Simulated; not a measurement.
# Mo8Pt4, PBE: a self-consistent calculation at fixed positions

Program: an electronic-structure code (development build), plane waves with its own PAW datasets. The cell is a known structure type with other elements put in, then strained and with its atoms displaced. It was generated, and needn't be a real material.

## Input

Lengths are in Å, energies in eV and positions fractional. Keys for the starting density, mixing and convergence are left out.

```yaml
crystal:
  lattice:
    - [5.357824, -0.001486, 0.000293]
    - [-2.680199, 4.639781, -0.002072]
    - [0.000477, -0.003624, 8.734136]
  atoms:
    - { symbol: Mo, position: [0.980644, 0.978681, 0.002848] }
    - { symbol: Mo, position: [0.007485, 0.001028, 0.500658] }
    - { symbol: Pt, position: [0.333347, 0.660453, 0.05319] }
    - { symbol: Pt, position: [0.664039, 0.346611, 0.569645] }
    - { symbol: Pt, position: [0.327315, 0.668032, 0.431791] }
    - { symbol: Pt, position: [0.664727, 0.348, 0.938476] }
    - { symbol: Mo, position: [0.828627, 0.68076, 0.249699] }
    - { symbol: Mo, position: [0.176811, 0.862948, 0.747218] }
    - { symbol: Mo, position: [0.338079, 0.169884, 0.242717] }
    - { symbol: Mo, position: [0.162045, 0.338854, 0.754527] }
    - { symbol: Mo, position: [0.825239, 0.147593, 0.259938] }
    - { symbol: Mo, position: [0.670229, 0.841147, 0.751555] }
kpoints:
  mp_grid: { grid: [4, 4, 2], shift: [0.0, 0.0, 0.5] }
magnetization:
  spin_polarized: false
scf:
  occupations: { method: cold, width: 0.0111 }
  lower_state_search: "off"
hamiltonian:
  pseudopotentials: { kind: paw }
  xc: pbe
basis:
  ecutwfc: 420
```

## Result

- Free energy: -89736.1497 eV per cell, -7478.0125 eV per atom (its zero depends on the PAW datasets)
- Energy extrapolated to zero smearing: -89736.1498 eV per cell
- Valence electrons: 184
- k-points at the start of the run: 16
- Spin: not polarised

Electrons near each atom are the smooth valence density's integral over a sphere (radii in Å: Mo 1.40, Pt 1.40). The spheres may overlap, only waves up to 11 Å⁻¹ are summed, and the values aren't ionic charges.

| Atom | Electrons |
|---|---|
| Mo 1 | 12.78 |
| Mo 2 | 12.77 |
| Pt 3 | 16.69 |
| Pt 4 | 16.67 |
| Pt 5 | 16.67 |
| Pt 6 | 16.69 |
| Mo 7 | 12.79 |
| Mo 8 | 12.75 |
| Mo 9 | 12.68 |
| Mo 10 | 12.68 |
| Mo 11 | 12.74 |
| Mo 12 | 12.72 |

Long-wave Fourier components of the smooth valence density, as its integral over the cell times exp(-iG·r), in electrons:

| h k l | d, Å | Re | Im |
|---|---|---|---|
| 0 0 1 | 8.734 | 1.01 | 0.82 |
| 1 -1 0 | 4.641 | 7.79 | -1.11 |
| 0 1 0 | 4.639 | 4.20 | 2.32 |
| 1 0 0 | 4.639 | 2.17 | 0.86 |
| 0 0 2 | 4.367 | -2.04 | 1.22 |
| 1 -1 1 | 4.099 | 3.82 | -0.20 |
| 0 1 -1 | 4.098 | -3.99 | 2.34 |
| 1 -1 -1 | 4.097 | -1.05 | 1.18 |
| 1 0 -1 | 4.097 | -0.94 | 0.84 |
| 1 0 1 | 4.096 | -1.64 | 0.84 |
| 0 1 1 | 4.096 | 1.06 | -0.02 |
| 1 -1 2 | 3.181 | -12.2 | -2.79 |
| 0 1 -2 | 3.181 | -10.5 | 3.00 |
| 1 0 -2 | 3.180 | -7.74 | -1.33 |

This state isn't known to be the ground state.
